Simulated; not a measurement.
# PbTiO3, r2SCAN: a self-consistent calculation at fixed positions

Program: an electronic-structure code (development build), plane waves with its own PAW datasets. The cell matches entry 1011028 of the Crystallography Open Database, at 1.028 times its volume per atom.

## Input

Lengths are in Å, energies in eV and positions fractional. Keys for the starting density, mixing and convergence are left out.

```yaml
crystal:
  lattice:
    - [4.03735111, 0.0, 0.0]
    - [0.0, 4.25032139, 0.0]
    - [0.0, 0.0, 3.91118389]
  atoms:
    - { symbol: Pb, position: [0.0, 0.0, 0.0] }
    - { symbol: Ti, position: [0.5, 0.5, 0.5] }
    - { symbol: O, position: [0.5, 0.5, 0.0] }
    - { symbol: O, position: [0.5, 0.0, 0.5] }
    - { symbol: O, position: [0.0, 0.5, 0.5] }
kpoints:
  mp_grid: { grid: [5, 4, 5], shift: [0.0, 0.5, 0.0] }
magnetization:
  spin_polarized: false
scf:
  occupations: { method: fermi_dirac }
  lower_state_search: "off"
hamiltonian:
  pseudopotentials: { kind: paw }
  xc: r2scan
basis:
  ecutwfc: 500
```

## Result

- Free energy: -16135.3683 eV per cell, -3227.0737 eV per atom (its zero depends on the PAW datasets)
- Energy extrapolated to zero smearing: -16135.3683 eV per cell
- Valence electrons: 44
- k-points at the start of the run: 18
- Spin: not polarised

Electrons near each atom are the smooth valence density's integral over a sphere (radii in Å: Pb 1.40, Ti 1.40, O 0.95). The spheres may overlap, only waves up to 11 Å⁻¹ are summed, and the values aren't ionic charges.

| Atom | Electrons |
|---|---|
| Pb 1 | 11.71 |
| Ti 2 | 11.41 |
| O 3 | 5.71 |
| O 4 | 5.63 |
| O 5 | 5.68 |

Long-wave Fourier components of the smooth valence density, as the integral over the cell of the density times exp(-iG·r), in electrons:

| h k l | d, Å | Re | Im |
|---|---|---|---|
| 0 1 0 | 4.250 | -4.36 | 0.00 |
| 1 0 0 | 4.037 | -4.35 | 0.00 |
| 0 0 1 | 3.911 | -4.34 | 0.00 |
| 1 1 0 | 2.927 | 9.74 | 0.00 |
| 1 -1 0 | 2.927 | 9.74 | 0.00 |
| 0 1 1 | 2.878 | 9.57 | 0.00 |
| 0 1 -1 | 2.878 | 9.57 | 0.00 |
| 1 0 1 | 2.809 | 9.33 | 0.00 |
| 1 0 -1 | 2.809 | 9.33 | 0.00 |
| 1 1 1 | 2.344 | 10.9 | 0.00 |
| 1 1 -1 | 2.344 | 10.9 | 0.00 |
| 1 -1 1 | 2.344 | 10.9 | 0.00 |
| 1 -1 -1 | 2.344 | 10.9 | 0.00 |
| 0 2 0 | 2.125 | 19.8 | 0.00 |

This state isn't known to be the ground state.
